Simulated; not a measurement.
# As2, r2SCAN: a self-consistent calculation at fixed positions

Program: an electronic-structure code (development build), plane waves with its own PAW datasets. The cell is a known structure type with other elements put in, then strained and with its atoms displaced. It was generated, and needn't be a real material.

## Input

Lengths are in Å, energies in eV and positions fractional. Keys for the starting density, mixing and convergence are left out.

```yaml
crystal:
  lattice:
    - [-0.009142, 2.745259, 2.732384]
    - [2.711209, -0.002264, 2.725506]
    - [2.715429, 2.7426, -0.006484]
  atoms:
    - { symbol: As, position: [0.471925, 0.50615, 0.426295] }
    - { symbol: As, position: [0.989098, 0.043974, 0.946883] }
kpoints:
  mp_grid: { grid: [6, 6, 6], shift: [0.0, 0.0, 0.0] }
magnetization:
  spin_polarized: false
scf:
  occupations: { method: fermi_dirac }
  lower_state_search: "off"
hamiltonian:
  pseudopotentials: { kind: paw }
  xc: r2scan
basis:
  ecutwfc: 500
```

## Result

- Free energy: -9728.9811 eV per cell, -4864.4905 eV per atom (its zero depends on the PAW datasets)
- Energy extrapolated to zero smearing: -9728.9756 eV per cell
- Valence electrons: 30
- k-points at the start of the run: 112
- Spin: not polarised

Electrons near each atom are the smooth valence density's integral over a sphere (radii in Å: As 1.40). The spheres may overlap, only waves up to 11 Å⁻¹ are summed, and the values aren't ionic charges.

| Atom | Electrons |
|---|---|
| As 1 | 13.98 |
| As 2 | 13.98 |

Long-wave Fourier components of the smooth valence density, as its integral over the cell times exp(-iG·r), in electrons:

| h k l | d, Å | Re | Im |
|---|---|---|---|
| 1 0 0 | 3.162 | 0.14 | -1.11 |
| 0 0 1 | 3.157 | 0.52 | -1.23 |
| 0 1 0 | 3.151 | -0.38 | -2.42 |
| 1 1 1 | 3.147 | 1.72 | -4.53 |
| 1 0 1 | 2.745 | 16.2 | 9.31 |
| 1 1 0 | 2.732 | 18.5 | -0.65 |
| 0 1 1 | 2.718 | 17.9 | 4.39 |
| 2 1 1 | 1.937 | 11.7 | 6.16 |
| 0 1 -1 | 1.936 | 11.7 | -7.27 |
| 1 -1 0 | 1.933 | 13.2 | 3.80 |
| 1 0 -1 | 1.932 | 13.2 | -3.75 |
| 1 1 2 | 1.930 | 9.48 | 9.05 |
| 1 2 1 | 1.922 | 12.5 | 2.62 |
| 2 0 1 | 1.655 | 1.16 | -1.54 |

This state isn't known to be the ground state.
